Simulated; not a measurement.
# RhMn3N, a composed functional: a self-consistent calculation at fixed positions

Program: an electronic-structure code (development build), plane waves with its own PAW datasets. The cell is a known structure type with other elements put in, then strained and with its atoms displaced. It was generated, and needn't be a real material.

## Input

Lengths are in Å, energies in eV and positions fractional. Keys for the starting density, mixing and convergence are left out.

```yaml
crystal:
  lattice:
    - [4.030722, 0.04889, 0.048852]
    - [0.04889, 3.977507, 0.009615]
    - [0.048852, 0.009615, 3.955124]
  atoms:
    - { symbol: Rh, position: [0.014681, 0.986264, 0.005099], spin: 1.0 }
    - { symbol: Mn, position: [0.992382, 0.496986, 0.520603], spin: 4.5 }
    - { symbol: Mn, position: [0.498513, 0.016066, 0.492831], spin: 4.5 }
    - { symbol: Mn, position: [0.477551, 0.545949, 0.982211], spin: 4.5 }
    - { symbol: "N", position: [0.535594, 0.487692, 0.565099], spin: 0.0 }
kpoints:
  mp_grid: { grid: [3, 3, 3], shift: [0, 0, 0] }
magnetization:
  spin_polarized: true
scf:
  occupations: { method: fermi_dirac }
hamiltonian:
  pseudopotentials: { kind: paw }
  xc:
    exchange: pbe
    correlation: pbe
    exx: { coeff: 0.123, omega: 0.237 }
basis:
  ecutwfc: 420
```

## Result

The hybrid ran on the mesh above. Its free energy and density were then corrected to a 5×5×5 mesh, by adding the change that a PBE run showed between the two meshes.

- Free energy: -18483.0837 eV per cell, -3696.6167 eV per atom (its zero depends on the PAW datasets)
- Valence electrons: 67
- k-points at the start of the run: 14
- Spin: collinear
- Total spin moment of the cell: about 3.7 μB

Electrons near each atom are the smooth valence density's integral over a sphere (radii in Å: Rh 1.40, Mn 1.40, N 1.02). The spheres may overlap, only waves up to 11 Å⁻¹ are summed, and the values aren't ionic charges. The spin moments are the program's own, from other spheres that don't overlap.

| Atom | Electrons | Spin moment, μB |
|---|---|---|
| Rh 1 | 16.27 | 0.24 |
| Mn 2 | 14.72 | 3.11 |
| Mn 3 | 14.66 | -3.10 |
| Mn 4 | 15.17 | 2.65 |
| N 5 | 5.31 | -0.02 |

Long-wave Fourier components of the smooth valence density, as its integral over the cell times exp(-iG·r), in electrons:

| h k l | d, Å | Re | Im |
|---|---|---|---|
| 1 0 0 | 4.029 | -2.73 | -1.55 |
| 0 1 0 | 3.977 | -2.51 | 2.80 |
| 0 0 1 | 3.954 | -2.50 | 3.52 |
| 1 1 0 | 2.865 | 3.40 | -1.79 |
| 1 0 1 | 2.857 | 3.09 | -4.45 |
| 0 1 1 | 2.810 | 3.30 | 0.70 |
| 0 1 -1 | 2.798 | 3.69 | 9.56 |
| 1 -1 0 | 2.796 | 2.22 | -0.06 |
| 1 0 -1 | 2.788 | 3.42 | -2.40 |
| 1 1 1 | 2.343 | 32.0 | -0.12 |
| 1 -1 1 | 2.298 | 30.1 | 4.92 |
| 1 1 -1 | 2.298 | 30.6 | -2.18 |
| 1 -1 -1 | 2.268 | 30.0 | 3.07 |
| 2 0 0 | 2.014 | 30.9 | 0.79 |

This state isn't known to be the ground state.
